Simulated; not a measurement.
# As4Cu8, BLYP: a self-consistent calculation at fixed positions

Program: an electronic-structure code (development build), plane waves with its own PAW datasets. The cell is a slab in vacuum. It was generated, and needn't be a real material.

## Input

Lengths are in Å, energies in eV and positions fractional. Keys for the starting density, mixing and convergence are left out.

```yaml
crystal:
  lattice:
    - [5.273941, 0.0, 0.0]
    - [2.601131, -6.417438, 0.0]
    - [0.0, 0.0, 20.40524068]
  atoms:
    - { symbol: As, position: [0.210575, 0.5739, 0.46594503] }
    - { symbol: As, position: [0.808205, 0.38766, 0.58320491] }
    - { symbol: As, position: [0.90177, 0.226517, 0.41655965] }
    - { symbol: As, position: [0.483643, 0.042849, 0.53408579] }
    - { symbol: Cu, position: [0.792665, 0.919876, 0.43781752] }
    - { symbol: Cu, position: [0.381281, 0.727681, 0.55957383] }
    - { symbol: Cu, position: [0.286383, 0.903142, 0.44295006] }
    - { symbol: Cu, position: [0.894748, 0.725492, 0.55845058] }
    - { symbol: Cu, position: [0.358532, 0.24891, 0.42216392] }
    - { symbol: Cu, position: [0.959583, 0.062097, 0.53958304] }
    - { symbol: Cu, position: [0.722812, 0.561407, 0.46540652] }
    - { symbol: Cu, position: [0.296654, 0.393844, 0.58344035] }
kpoints:
  mp_grid: { grid: [4, 3, 1], shift: [0.5, 0.0, 0.0] }
magnetization:
  spin_polarized: false
scf:
  occupations: { method: fermi_dirac }
  lower_state_search: "off"
hamiltonian:
  pseudopotentials: { kind: paw }
  xc: blyp
efield:
  axis: 3
  dipole_correction: true
basis:
  ecutwfc: 420
```

## Result

- Free energy: -72537.5624 eV per cell, -6044.7969 eV per atom (its zero depends on the PAW datasets)
- Energy extrapolated to zero smearing: -72537.4805 eV per cell
- Valence electrons: 212
- k-points at the start of the run: 6
- Spin: not polarised

Electrons near each atom are the smooth valence density's integral over a sphere (radii in Å: As 1.40, Cu 1.40). The spheres may overlap, only waves up to 11 Å⁻¹ are summed, and the values aren't ionic charges.

| Atom | Electrons |
|---|---|
| As 1 | 14.25 |
| As 2 | 14.06 |
| As 3 | 14.05 |
| As 4 | 14.22 |
| Cu 5 | 18.62 |
| Cu 6 | 18.66 |
| Cu 7 | 18.70 |
| Cu 8 | 18.67 |
| Cu 9 | 18.60 |
| Cu 10 | 18.72 |
| Cu 11 | 18.63 |
| Cu 12 | 18.44 |

Long-wave Fourier components of the smooth valence density, as its integral over the cell times exp(-iG·r), in electrons:

| h k l | d, Å | Re | Im |
|---|---|---|---|
| 0 0 1 | 20.405 | -195 | 1.01 |
| 0 0 2 | 10.203 | 147 | -1.52 |
| 0 0 3 | 6.802 | -82.3 | 1.26 |
| 0 1 0 | 6.417 | 3.72 | 5.40 |
| 0 1 1 | 6.122 | -10.7 | -21.3 |
| 0 1 -1 | 6.122 | 1.09 | 4.85 |
| 0 1 2 | 5.432 | 17.3 | 36.4 |
| 0 1 -2 | 5.432 | -2.59 | -5.85 |
| 0 0 4 | 5.101 | 14.9 | -0.30 |
| 1 0 0 | 4.888 | 4.90 | -4.12 |
| 1 1 0 | 4.869 | 0.12 | 2.56 |
| 1 0 1 | 4.753 | -3.58 | 4.17 |
| 1 0 -1 | 4.753 | -5.28 | 2.33 |
| 1 1 1 | 4.736 | -2.24 | 0.34 |

This state isn't known to be the ground state.
